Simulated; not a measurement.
# PtAs, a composed functional with spin-orbit coupling: a self-consistent calculation at fixed positions

Program: an electronic-structure code (development build), plane waves with its own PAW datasets. The cell is a known structure type with other elements put in, then strained and with its atoms displaced. It was generated, and needn't be a real material.

## Input

Lengths are in Å, energies in eV and positions fractional. Keys for the starting density, mixing and convergence are left out.

```yaml
crystal:
  lattice:
    - [-0.026783, 2.716581, 2.672793]
    - [2.625392, 0.066224, 2.579786]
    - [2.721973, 2.720155, -0.030357]
  atoms:
    - { symbol: Pt, position: [0.999651, 0.000795, 0.995117] }
    - { symbol: As, position: [0.482427, 0.513388, 0.479582] }
kpoints:
  mp_grid: { grid: [4, 4, 4], shift: [0, 0, 0] }
magnetization:
  noncollinear: true
  spin_orbit: true
scf:
  occupations: { method: fermi_dirac }
hamiltonian:
  pseudopotentials: { kind: paw_fr }
  xc: { exchange: pbe, correlation: pbe, exx: { coeff: 0.448 } }
basis:
  ecutwfc: 420
```

## Result

The hybrid ran on the mesh above. Its free energy and density were then corrected to a 6×6×6 mesh, by adding the change that a PBE run showed between the two meshes.

- Free energy: -17372.2737 eV per cell, -8686.1369 eV per atom (its zero depends on the PAW datasets)
- Valence electrons: 33
- k-points at the start of the run: 36
- Spin: spinor wavefunctions, with every site's spin moment under 0.01 μB

Electrons near each atom are the smooth valence density's integral over a sphere (radii in Å: Pt 1.40, As 1.40). The spheres may overlap, only waves up to 11 Å⁻¹ are summed, and the values aren't ionic charges.

| Atom | Electrons |
|---|---|
| Pt 1 | 16.96 |
| As 2 | 13.98 |

Long-wave Fourier components of the smooth valence density, as its integral over the cell times exp(-iG·r), in electrons:

| h k l | d, Å | Re | Im |
|---|---|---|---|
| 0 0 1 | 3.133 | 1.14 | -0.97 |
| 1 0 0 | 3.129 | 1.12 | -1.12 |
| 1 1 1 | 3.086 | 1.12 | -1.27 |
| 0 1 0 | 2.986 | 0.92 | 0.79 |
| 0 1 1 | 2.684 | 18.9 | 0.65 |
| 1 0 1 | 2.684 | 18.6 | 2.46 |
| 1 1 0 | 2.639 | 18.5 | 0.21 |
| 1 0 -1 | 1.927 | 12.8 | -0.29 |
| 1 1 2 | 1.924 | 12.5 | 2.25 |
| 2 1 1 | 1.905 | 12.4 | 1.94 |
| 1 -1 0 | 1.873 | 12.2 | 1.32 |
| 0 1 -1 | 1.859 | 12.0 | -1.59 |
| 1 2 1 | 1.839 | 12.0 | 0.58 |
| 0 1 2 | 1.646 | -1.44 | -0.77 |

This state isn't known to be the ground state.
